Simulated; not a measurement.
# IrO6Ba2Sr, PBE: a self-consistent calculation at fixed positions

Program: an electronic-structure code (development build), plane waves with its own PAW datasets. The cell is strained, with displaced atoms. It was generated, and needn't be a real material.

## Input

Lengths are in Å, energies in eV and positions fractional. Keys for the starting density, mixing and convergence are left out.

```yaml
crystal:
  lattice:
    - [6.014907, 0.030761, -0.069539]
    - [2.990475, 5.392094, -0.156258]
    - [2.915423, 1.674847, 5.043986]
  atoms:
    - { symbol: Ir, position: [0.524851, 0.5118, 0.484443] }
    - { symbol: O, position: [0.736013, 0.696834, 0.273642] }
    - { symbol: O, position: [0.257625, 0.728461, 0.728541] }
    - { symbol: O, position: [0.720305, 0.293323, 0.70472] }
    - { symbol: O, position: [0.268168, 0.287111, 0.729082] }
    - { symbol: O, position: [0.275325, 0.730573, 0.28048] }
    - { symbol: O, position: [0.7129, 0.27393, 0.282261] }
    - { symbol: Ba, position: [0.232304, 0.251662, 0.246078] }
    - { symbol: Ba, position: [0.770445, 0.749127, 0.735882] }
    - { symbol: Sr, position: [0.993682, 0.984472, 0.006776] }
kpoints:
  mp_grid: { grid: [4, 4, 4], shift: [0.0, 0.0, 0.0] }
magnetization:
  spin_polarized: false
scf:
  occupations: { method: fermi_dirac, width: 0.0289 }
  lower_state_search: "off"
hamiltonian:
  pseudopotentials: { kind: paw }
  xc: pbe
basis:
  ecutwfc: 420
```

## Result

- Free energy: -30787.5335 eV per cell, -3078.7533 eV per atom (its zero depends on the PAW datasets)
- Energy extrapolated to zero smearing: -30787.5191 eV per cell
- Valence electrons: 83
- k-points at the start of the run: 36
- Spin: not polarised

Electrons near each atom are the smooth valence density's integral over a sphere (radii in Å: Ir 1.40, O 0.95, Ba 1.40, Sr 1.40). The spheres may overlap, only waves up to 11 Å⁻¹ are summed, and the values aren't ionic charges.

| Atom | Electrons |
|---|---|
| Ir 1 | 17.14 |
| O 2 | 5.79 |
| O 3 | 5.64 |
| O 4 | 5.73 |
| O 5 | 5.56 |
| O 6 | 5.64 |
| O 7 | 5.67 |
| Ba 8 | 7.31 |
| Ba 9 | 7.31 |
| Sr 10 | 8.23 |

Long-wave Fourier components of the smooth valence density, as its integral over the cell times exp(-iG·r), in electrons:

| h k l | d, Å | Re | Im |
|---|---|---|---|
| 0 1 0 | 5.148 | -13.2 | 1.68 |
| 0 0 1 | 5.114 | -12.7 | -1.59 |
| 1 0 0 | 4.965 | -9.05 | 1.98 |
| 1 1 1 | 4.894 | -13.9 | 2.08 |
| 1 1 0 | 4.433 | 19.0 | -1.96 |
| 1 0 1 | 4.327 | 19.5 | -1.48 |
| 0 1 1 | 4.303 | 18.8 | 0.59 |
| 0 1 -1 | 3.195 | 15.0 | -0.71 |
| 1 0 -1 | 3.098 | 13.1 | -3.93 |
| 1 2 1 | 3.078 | 13.9 | -2.64 |
| 1 -1 0 | 3.076 | 13.4 | -3.34 |
| 1 1 2 | 3.027 | 13.6 | 0.39 |
| 2 1 1 | 3.006 | 12.6 | -0.67 |
| 1 1 -1 | 2.707 | -2.73 | 3.82 |

This state isn't known to be the ground state.
